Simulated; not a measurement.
# SNa2, a composed functional: a self-consistent calculation at fixed positions

Program: an electronic-structure code (development build), plane waves with its own PAW datasets. The cell is a known structure type with other elements put in, at an estimated volume. It was generated, and needn't be a real material.

## Input

Lengths are in Å, energies in eV and positions fractional. Keys for the starting density, mixing and convergence are left out.

```yaml
crystal:
  lattice:
    - [0.0, 3.340052, 3.340052]
    - [3.340052, 0.0, 3.340052]
    - [3.340052, 3.340052, 0.0]
  atoms:
    - { symbol: S, position: [0.0, 0.0, 0.0] }
    - { symbol: Na, position: [0.25, 0.25, 0.25] }
    - { symbol: Na, position: [0.75, 0.75, 0.75] }
kpoints:
  mp_grid: { grid: [5, 5, 5], shift: [0.0, 0.0, 0.0] }
magnetization:
  spin_polarized: false
scf:
  occupations: { method: tetrahedron }
  lower_state_search: "off"
hamiltonian:
  pseudopotentials: { kind: paw }
  xc: { exchange: { rpbe: 0.64, rpw86: 0.36 }, correlation: vwn5 }
basis:
  ecutwfc: 420
```

## Result

- Free energy: -3936.2659 eV per cell, -1312.0886 eV per atom (its zero depends on the PAW datasets)
- Valence electrons: 24
- k-points at the start of the run: 10
- Spin: not polarised

Electrons near each atom are the smooth valence density's integral over a sphere (radii in Å: S 1.32, Na 1.40). The spheres may overlap, only waves up to 11 Å⁻¹ are summed, and the values aren't ionic charges.

| Atom | Electrons |
|---|---|
| S 1 | 5.35 |
| Na 2 | 8.26 |
| Na 3 | 8.26 |

Long-wave Fourier components of the smooth valence density, as its integral over the cell times exp(-iG·r), in electrons:

| h k l | d, Å | Re | Im |
|---|---|---|---|
| 0 0 1 | 3.857 | 3.94 | 0.00 |
| 0 1 0 | 3.857 | 3.94 | 0.00 |
| 1 0 0 | 3.857 | 3.94 | 0.00 |
| 1 1 1 | 3.857 | 3.94 | 0.00 |
| 0 1 1 | 3.340 | -10.6 | 0.00 |
| 1 0 1 | 3.340 | -10.6 | 0.00 |
| 1 1 0 | 3.340 | -10.6 | 0.00 |
| 1 2 1 | 2.362 | 13.4 | 0.00 |
| 2 1 1 | 2.362 | 13.4 | 0.00 |
| 0 1 -1 | 2.362 | 13.4 | 0.00 |
| 1 0 -1 | 2.362 | 13.4 | 0.00 |
| 1 1 2 | 2.362 | 13.4 | 0.00 |
| 1 -1 0 | 2.362 | 13.4 | 0.00 |
| 0 1 2 | 2.014 | 0.74 | 0.00 |

This state isn't known to be the ground state.
